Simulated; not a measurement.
# Rb2Pt3S4, r2SCAN: a self-consistent calculation at fixed positions

Program: an electronic-structure code (development build), plane waves with its own PAW datasets. The cell matches entry 1538252 of the Crystallography Open Database, at 0.978 times its volume per atom.

## Input

Lengths are in Å, energies in eV and positions fractional. Keys for the starting density, mixing and convergence are left out.

```yaml
crystal:
  lattice:
    - [-3.171303, 5.3798, 0.0]
    - [3.171303, 0.0, 6.600677]
    - [3.171303, 5.3798, 0.0]
  atoms:
    - { symbol: Rb, position: [0.343, 0.686, 0.657] }
    - { symbol: Rb, position: [0.657, 0.314, 0.343] }
    - { symbol: Pt, position: [0.0, 0.0, 0.0] }
    - { symbol: S, position: [0.29, 0.24, 0.05] }
    - { symbol: S, position: [0.95, 0.24, 0.71] }
    - { symbol: S, position: [0.71, 0.76, 0.95] }
    - { symbol: S, position: [0.05, 0.76, 0.29] }
    - { symbol: Pt, position: [0.0, 0.0, 0.5] }
    - { symbol: Pt, position: [0.5, 0.0, 0.0] }
kpoints:
  mp_grid: { grid: [4, 3, 4], shift: [0.0, 0.0, 0.0] }
magnetization:
  spin_polarized: false
scf:
  occupations: { method: fermi_dirac }
  lower_state_search: "off"
hamiltonian:
  pseudopotentials: { kind: paw }
  xc: r2scan
basis:
  ecutwfc: 500
```

## Result

- Free energy: -47797.0550 eV per cell, -5310.7839 eV per atom (its zero depends on the PAW datasets)
- Energy extrapolated to zero smearing: -47797.0545 eV per cell
- Valence electrons: 96
- k-points at the start of the run: 17
- Spin: not polarised

Electrons near each atom are the smooth valence density's integral over a sphere (radii in Å: Rb 1.40, Pt 1.40, S 1.32). The spheres may overlap, only waves up to 11 Å⁻¹ are summed, and the values aren't ionic charges.

| Atom | Electrons |
|---|---|
| Rb 1 | 7.45 |
| Rb 2 | 7.45 |
| Pt 3 | 17.08 |
| S 4 | 5.43 |
| S 5 | 5.43 |
| S 6 | 5.43 |
| S 7 | 5.43 |
| Pt 8 | 17.10 |
| Pt 9 | 17.10 |

Long-wave Fourier components of the smooth valence density, as its integral over the cell times exp(-iG·r), in electrons:

| h k l | d, Å | Re | Im |
|---|---|---|---|
| 0 1 0 | 6.601 | 43.8 | 0.00 |
| 1 0 1 | 5.380 | -11.8 | 0.00 |
| 0 0 1 | 5.049 | 14.0 | 0.00 |
| 0 1 1 | 5.049 | 14.0 | 0.00 |
| 1 0 0 | 5.049 | 14.0 | 0.00 |
| 1 -1 0 | 5.049 | 14.0 | 0.00 |
| 1 1 1 | 4.170 | -18.5 | 0.00 |
| 1 -1 1 | 4.170 | -18.5 | 0.00 |
| 0 1 -1 | 3.427 | 17.6 | 0.00 |
| 0 2 1 | 3.427 | 17.6 | 0.00 |
| 1 1 0 | 3.427 | 17.6 | 0.00 |
| 1 -2 0 | 3.427 | 17.6 | 0.00 |
| 0 2 0 | 3.300 | 17.0 | 0.00 |
| 1 -1 -1 | 3.171 | 8.71 | 0.00 |

This state isn't known to be the ground state.
